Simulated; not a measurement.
# Mg3Sb2, a composed functional: a self-consistent calculation at fixed positions

Program: an electronic-structure code (development build), plane waves with its own PAW datasets. The cell is strained, with displaced atoms. It was generated, and needn't be a real material.

## Input

Lengths are in Å, energies in eV and positions fractional. Keys for the starting density, mixing and convergence are left out.

```yaml
crystal:
  lattice:
    - [4.369645, 0.08515, 0.055898]
    - [-2.111081, 3.834387, -0.060282]
    - [0.088373, -0.059025, 7.04656]
  atoms:
    - { symbol: Mg, position: [0.335695, 0.663044, 0.62558] }
    - { symbol: Mg, position: [0.649822, 0.314118, 0.370467] }
    - { symbol: Sb, position: [0.316303, 0.661297, 0.239292] }
    - { symbol: Sb, position: [0.667545, 0.316039, 0.764213] }
    - { symbol: Mg, position: [0.019574, 0.027637, 0.992981] }
kpoints:
  mp_grid: { grid: [5, 5, 3], shift: [0.0, 0.5, 0.0] }
magnetization:
  spin_polarized: false
scf:
  occupations: { method: cold, width: 0.1085 }
  lower_state_search: "off"
hamiltonian:
  pseudopotentials: { kind: paw }
  xc: { exchange: { b88: 0.19, rpbe: 0.81 }, correlation: pbe }
basis:
  ecutwfc: 420
```

## Result

- Free energy: -18771.8169 eV per cell, -3754.3634 eV per atom (its zero depends on the PAW datasets)
- Energy extrapolated to zero smearing: -18771.8169 eV per cell
- Valence electrons: 60
- k-points at the start of the run: 38
- Spin: not polarised

Electrons near each atom are the smooth valence density's integral over a sphere (radii in Å: Mg 1.40, Sb 1.40). The spheres may overlap, only waves up to 11 Å⁻¹ are summed, and the values aren't ionic charges.

| Atom | Electrons |
|---|---|
| Mg 1 | 9.09 |
| Mg 2 | 9.10 |
| Sb 3 | 13.38 |
| Sb 4 | 13.38 |
| Mg 5 | 8.75 |

Long-wave Fourier components of the smooth valence density, as its integral over the cell times exp(-iG·r), in electrons:

| h k l | d, Å | Re | Im |
|---|---|---|---|
| 0 0 1 | 7.044 | -1.52 | 0.21 |
| 0 1 0 | 3.874 | -9.53 | -2.59 |
| 1 0 0 | 3.869 | -10.6 | -1.85 |
| 1 -1 0 | 3.742 | -12.1 | 0.84 |
| 0 0 2 | 3.522 | -13.0 | 1.11 |
| 0 1 -1 | 3.420 | 3.37 | -2.29 |
| 1 0 1 | 3.411 | 3.73 | -0.48 |
| 1 0 -1 | 3.371 | 20.8 | -0.31 |
| 0 1 1 | 3.370 | 19.1 | -0.37 |
| 1 -1 1 | 3.348 | 18.1 | 0.29 |
| 1 -1 -1 | 3.264 | 5.07 | -0.34 |
| 0 1 -2 | 2.629 | -0.14 | -1.80 |
| 1 0 2 | 2.623 | 0.61 | -0.86 |
| 1 -1 2 | 2.605 | 29.1 | 0.45 |

This state isn't known to be the ground state.
